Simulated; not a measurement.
# K2CaC2O6, PBE: a self-consistent calculation at fixed positions

Program: an electronic-structure code (development build), plane waves with its own PAW datasets. The cell matches entry 9016684 of the Crystallography Open Database, at 1.043 times its volume per atom.

## Input

Lengths are in Å, energies in eV and positions fractional. Keys for the starting density, mixing and convergence are left out.

```yaml
crystal:
  lattice:
    - [2.728993, 4.726752, 0.0]
    - [-2.728993, 4.726752, 0.0]
    - [0.0, -3.151165, 6.137217]
  atoms:
    - { symbol: K, position: [0.20927, 0.20927, 0.62781] }
    - { symbol: K, position: [0.79073, 0.79073, 0.37219] }
    - { symbol: Ca, position: [0.0, 0.0, 0.0] }
    - { symbol: C, position: [0.58831, 0.58831, 0.76493] }
    - { symbol: C, position: [0.41169, 0.41169, 0.23507] }
    - { symbol: O, position: [0.72528, 0.312, 0.76256] }
    - { symbol: O, position: [0.72528, 0.72528, 0.76256] }
    - { symbol: O, position: [0.312, 0.72528, 0.76256] }
    - { symbol: O, position: [0.27472, 0.688, 0.23744] }
    - { symbol: O, position: [0.688, 0.27472, 0.23744] }
    - { symbol: O, position: [0.27472, 0.27472, 0.23744] }
kpoints:
  mp_grid: { grid: [4, 4, 3], shift: [0.5, 0.5, 0.0] }
magnetization:
  spin_polarized: false
scf:
  occupations: { method: fermi_dirac }
  lower_state_search: "off"
hamiltonian:
  pseudopotentials: { kind: paw }
  xc: pbe
basis:
  ecutwfc: 420
```

## Result

- Free energy: -8806.3347 eV per cell, -800.5759 eV per atom (its zero depends on the PAW datasets)
- Energy extrapolated to zero smearing: -8806.3347 eV per cell
- Valence electrons: 72
- k-points at the start of the run: 16
- Spin: not polarised

Electrons near each atom are the smooth valence density's integral over a sphere (radii in Å: K 1.40, Ca 1.40, C 1.06, O 0.95). The spheres may overlap, only waves up to 11 Å⁻¹ are summed, and the values aren't ionic charges.

| Atom | Electrons |
|---|---|
| K 1 | 7.85 |
| K 2 | 7.85 |
| Ca 3 | 8.51 |
| C 4 | 5.77 |
| C 5 | 5.77 |
| O 6 | 5.94 |
| O 7 | 5.94 |
| O 8 | 5.94 |
| O 9 | 5.94 |
| O 10 | 5.94 |
| O 11 | 5.94 |

Long-wave Fourier components of the smooth valence density, as its integral over the cell times exp(-iG·r), in electrons:

| h k l | d, Å | Re | Im |
|---|---|---|---|
| 0 0 1 | 6.137 | 1.12 | 0.00 |
| 1 1 -1 | 4.578 | -1.45 | 0.00 |
| 1 0 0 | 4.578 | -1.45 | 0.00 |
| 0 1 0 | 4.578 | -1.45 | 0.00 |
| 1 0 -1 | 4.205 | 8.70 | 0.00 |
| 1 1 0 | 4.205 | 8.70 | 0.00 |
| 0 1 -1 | 4.205 | 8.70 | 0.00 |
| 1 0 1 | 3.298 | -1.36 | 0.00 |
| 1 1 -2 | 3.298 | -1.36 | 0.00 |
| 0 1 1 | 3.298 | -1.36 | 0.00 |
| 0 0 2 | 3.069 | -26.0 | 0.00 |
| 0 1 -2 | 2.905 | 26.0 | 0.00 |
| 1 0 -2 | 2.905 | 26.0 | 0.00 |
| 1 1 1 | 2.905 | 26.0 | 0.00 |

This state isn't known to be the ground state.
